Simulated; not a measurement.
# B5As5, PBE: a self-consistent calculation at fixed positions

Program: an electronic-structure code (development build), plane waves with its own PAW datasets. The cell is a slab in vacuum. It was generated, and needn't be a real material.

## Input

Lengths are in Å, energies in eV and positions fractional. Keys for the starting density, mixing and convergence are left out.

```yaml
crystal:
  lattice:
    - [3.374719, 0.0, 0.0]
    - [1.623303, -2.87867, 0.0]
    - [0.0, 0.0, 27.173691]
  atoms:
    - { symbol: B, position: [0.243867, 0.345079, 0.088094] }
    - { symbol: B, position: [0.698714, 0.627138, 0.209183] }
    - { symbol: B, position: [0.884052, 0.18648, 0.296562] }
    - { symbol: B, position: [0.281152, 0.368607, 0.411104] }
    - { symbol: B, position: [0.612468, 0.755237, 0.522711] }
    - { symbol: As, position: [0.252684, 0.335645, 0.021398] }
    - { symbol: As, position: [0.595144, 0.632864, 0.11951] }
    - { symbol: As, position: [0.92017, 0.025011, 0.227859] }
    - { symbol: As, position: [0.163789, 0.45162, 0.340557] }
    - { symbol: As, position: [0.578847, 0.725761, 0.433858] }
kpoints:
  mp_grid: { grid: [6, 6, 1], shift: [0.0, 0.5, 0.0] }
magnetization:
  spin_polarized: false
scf:
  occupations: { method: cold, width: 0.0752 }
  lower_state_search: "off"
hamiltonian:
  pseudopotentials: { kind: paw }
  xc: pbe
basis:
  ecutwfc: 420
```

## Result

- Free energy: -25051.3355 eV per cell, -2505.1336 eV per atom (its zero depends on the PAW datasets)
- Energy extrapolated to zero smearing: -25051.3356 eV per cell
- Valence electrons: 90
- k-points at the start of the run: 18
- Spin: not polarised

Electrons near each atom are the smooth valence density's integral over a sphere (radii in Å: B 1.15, As 1.40). The spheres may overlap, only waves up to 11 Å⁻¹ are summed, and the values aren't ionic charges.

| Atom | Electrons |
|---|---|
| B 1 | 3.27 |
| B 2 | 3.19 |
| B 3 | 2.88 |
| B 4 | 3.26 |
| B 5 | 1.94 |
| As 6 | 14.04 |
| As 7 | 14.28 |
| As 8 | 14.93 |
| As 9 | 14.41 |
| As 10 | 14.54 |

Long-wave Fourier components of the smooth valence density, as its integral over the cell times exp(-iG·r), in electrons:

| h k l | d, Å | Re | Im |
|---|---|---|---|
| 0 0 1 | 27.174 | 3.04 | -53.9 |
| 0 0 2 | 13.587 | 5.16 | 0.94 |
| 0 0 3 | 9.058 | 5.74 | -19.6 |
| 0 0 4 | 6.793 | 0.94 | -0.08 |
| 0 0 5 | 5.435 | 8.61 | -10.6 |
| 0 0 6 | 4.529 | -2.86 | -3.35 |
| 0 0 7 | 3.882 | 4.76 | -0.62 |
| 0 0 8 | 3.397 | 5.58 | 10.9 |
| 0 0 9 | 3.019 | 39.7 | -9.34 |
| 1 0 0 | 2.940 | -3.87 | -3.18 |
| 1 0 1 | 2.922 | 3.49 | -9.76 |
| 1 0 -1 | 2.922 | -1.41 | -1.24 |
| 1 1 0 | 2.883 | -10.5 | -4.73 |
| 0 1 0 | 2.879 | -14.7 | 2.86 |

This state isn't known to be the ground state.
